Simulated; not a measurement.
# Se4MnV2, r2SCAN +U: a self-consistent calculation at fixed positions

Program: an electronic-structure code (development build), plane waves with its own PAW datasets. The cell is a known structure type with other elements put in, at an estimated volume. It was generated, and needn't be a real material.

## Input

Lengths are in Å, energies in eV and positions fractional. Keys for the starting density, mixing and convergence are left out.

```yaml
crystal:
  lattice:
    - [0.0, 5.516722, 0.0]
    - [5.516722, 0.0, 0.0]
    - [2.758361, 2.758361, -5.229028]
  atoms:
    - { symbol: Se, position: [0.382, 0.361, 0.766] }
    - { symbol: Se, position: [0.639, 0.148, 0.234] }
    - { symbol: Se, position: [0.852, 0.873, 0.766] }
    - { symbol: Se, position: [0.127, 0.618, 0.234] }
    - { symbol: Mn, position: [0.25, 0.75, 0.5], spin: 4.5 }
    - { symbol: V, position: [0.75, 0.25, 0.5], spin: 2.0 }
    - { symbol: V, position: [0.0, 0.0, 0.0], spin: 2.0 }
kpoints:
  mp_grid: { grid: [4, 4, 4], shift: [0.0, 0.0, 0.5] }
magnetization:
  spin_polarized: true
  magnetic_field: -4.7
scf:
  occupations: { method: methfessel_paxton, width: 0.2343 }
hamiltonian:
  pseudopotentials: { kind: paw }
  xc: r2scan
  hubbard:
    projectors: all-electron-ortho-atomic
    sites:
      - { species: Mn, l: d, u: 6.65, j: 0.46 }
      - { species: V, l: d, u: 5.52, j: 0.78 }
basis:
  ecutwfc: 500
```

## Result

- Free energy: -31648.6491 eV per cell, -4521.2356 eV per atom (its zero depends on the PAW datasets)
- Energy extrapolated to zero smearing: -31648.6491 eV per cell
- Valence electrons: 105
- k-points at the start of the run: 12
- Spin: collinear
- Total spin moment of the cell: about -9.0 μB

Electrons near each atom are the smooth valence density's integral over a sphere (radii in Å: Se 1.40, Mn 1.40, V 1.40). The spheres may overlap, only waves up to 11 Å⁻¹ are summed, and the values aren't ionic charges. The spin moments are the program's own, from other spheres that don't overlap.

| Atom | Electrons | Spin moment, μB |
|---|---|---|
| Se 1 | 15.40 | 0.06 |
| Se 2 | 15.40 | 0.06 |
| Se 3 | 15.40 | 0.06 |
| Se 4 | 15.40 | 0.06 |
| Mn 5 | 14.08 | -4.44 |
| V 6 | 12.29 | -1.86 |
| V 7 | 12.32 | -1.84 |

Long-wave Fourier components of the smooth valence density, as its integral over the cell times exp(-iG·r), in electrons:

| h k l | d, Å | Re | Im |
|---|---|---|---|
| 0 0 1 | 5.229 | -7.26 | 0.00 |
| 0 1 0 | 4.879 | 9.39 | -0.38 |
| 0 1 1 | 4.879 | 9.39 | 0.38 |
| 1 0 0 | 4.879 | 9.39 | 0.38 |
| 1 0 1 | 4.879 | 9.39 | -0.38 |
| 1 1 1 | 3.901 | -11.8 | 0.00 |
| 1 -1 0 | 3.901 | -11.8 | 0.00 |
| 1 1 0 | 3.127 | 27.5 | 44.7 |
| 1 1 2 | 3.127 | 27.5 | -44.7 |
| 1 -1 1 | 3.127 | 27.5 | 44.7 |
| 1 -1 -1 | 3.127 | 27.5 | -44.7 |
| 0 1 2 | 2.947 | 8.81 | 4.31 |
| 0 1 -1 | 2.947 | 8.81 | -4.31 |
| 1 0 2 | 2.947 | 8.81 | -4.31 |

This state isn't known to be the ground state.
